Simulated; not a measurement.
# La6Sb2O6, r2SCAN: a self-consistent calculation at fixed positions

Program: an electronic-structure code (development build), plane waves with its own PAW datasets. The cell matches entry 4102587 of the Crystallography Open Database, at 1.018 times its volume per atom.

## Input

Lengths are in Å, energies in eV and positions fractional. Keys for the starting density, mixing and convergence are left out.

```yaml
crystal:
  lattice:
    - [6.96815574, 2.0643966, 0.0]
    - [6.96815574, -2.0643966, 0.0]
    - [5.93322168, 0.0, -10.90494246]
  atoms:
    - { symbol: La, position: [0.61891, 0.61891, 0.5551] }
    - { symbol: La, position: [0.38109, 0.38109, 0.4449] }
    - { symbol: La, position: [0.62741, 0.62741, 0.10151] }
    - { symbol: La, position: [0.37259, 0.37259, 0.89849] }
    - { symbol: La, position: [0.15413, 0.15413, 0.79388] }
    - { symbol: La, position: [0.84587, 0.84587, 0.20612] }
    - { symbol: Sb, position: [0.12196, 0.12196, 0.31777] }
    - { symbol: Sb, position: [0.87804, 0.87804, 0.68223] }
    - { symbol: O, position: [0.1891, 0.1891, 0.589] }
    - { symbol: O, position: [0.8109, 0.8109, 0.411] }
    - { symbol: O, position: [0.4367, 0.4367, 0.2017] }
    - { symbol: O, position: [0.5633, 0.5633, 0.7983] }
    - { symbol: O, position: [0.1614, 0.1614, 0.9877] }
    - { symbol: O, position: [0.8386, 0.8386, 0.0123] }
kpoints:
  mp_grid: { grid: [5, 5, 2], shift: [0.0, 0.0, 0.0] }
magnetization:
  spin_polarized: false
scf:
  occupations: { method: fermi_dirac }
  lower_state_search: "off"
hamiltonian:
  pseudopotentials: { kind: paw }
  xc: r2scan
basis:
  ecutwfc: 500
```

## Result

- Free energy: -54025.4094 eV per cell, -3858.9578 eV per atom (its zero depends on the PAW datasets)
- Energy extrapolated to zero smearing: -54025.4073 eV per cell
- Valence electrons: 132
- k-points at the start of the run: 18
- Spin: not polarised

Electrons near each atom are the smooth valence density's integral over a sphere (radii in Å: La 1.40, Sb 1.40, O 0.95). The spheres may overlap, only waves up to 11 Å⁻¹ are summed, and the values aren't ionic charges.

| Atom | Electrons |
|---|---|
| La 1 | 8.16 |
| La 2 | 8.16 |
| La 3 | 8.22 |
| La 4 | 8.22 |
| La 5 | 8.22 |
| La 6 | 8.22 |
| Sb 7 | 13.25 |
| Sb 8 | 13.25 |
| O 9 | 5.73 |
| O 10 | 5.73 |
| O 11 | 5.70 |
| O 12 | 5.70 |
| O 13 | 5.68 |
| O 14 | 5.68 |

Long-wave Fourier components of the smooth valence density, as its integral over the cell times exp(-iG·r), in electrons:

| h k l | d, Å | Re | Im |
|---|---|---|---|
| 0 0 1 | 10.905 | -3.96 | 0.00 |
| 1 1 0 | 6.121 | -9.60 | 0.00 |
| 1 1 2 | 5.618 | -9.10 | 0.00 |
| 0 0 2 | 5.452 | -6.94 | 0.00 |
| 1 1 -1 | 4.498 | 1.93 | 0.00 |
| 1 1 3 | 4.103 | -4.95 | 0.00 |
| 0 1 0 | 3.912 | 5.59 | 0.00 |
| 1 0 0 | 3.912 | 5.59 | 0.00 |
| 0 1 1 | 3.875 | -4.31 | 0.00 |
| 1 0 1 | 3.875 | -4.31 | 0.00 |
| 0 0 3 | 3.635 | 6.00 | 0.00 |
| 0 1 -1 | 3.516 | -3.00 | 0.00 |
| 1 0 -1 | 3.516 | -3.00 | 0.00 |
| 2 2 2 | 3.469 | 14.0 | 0.00 |

This state isn't known to be the ground state.
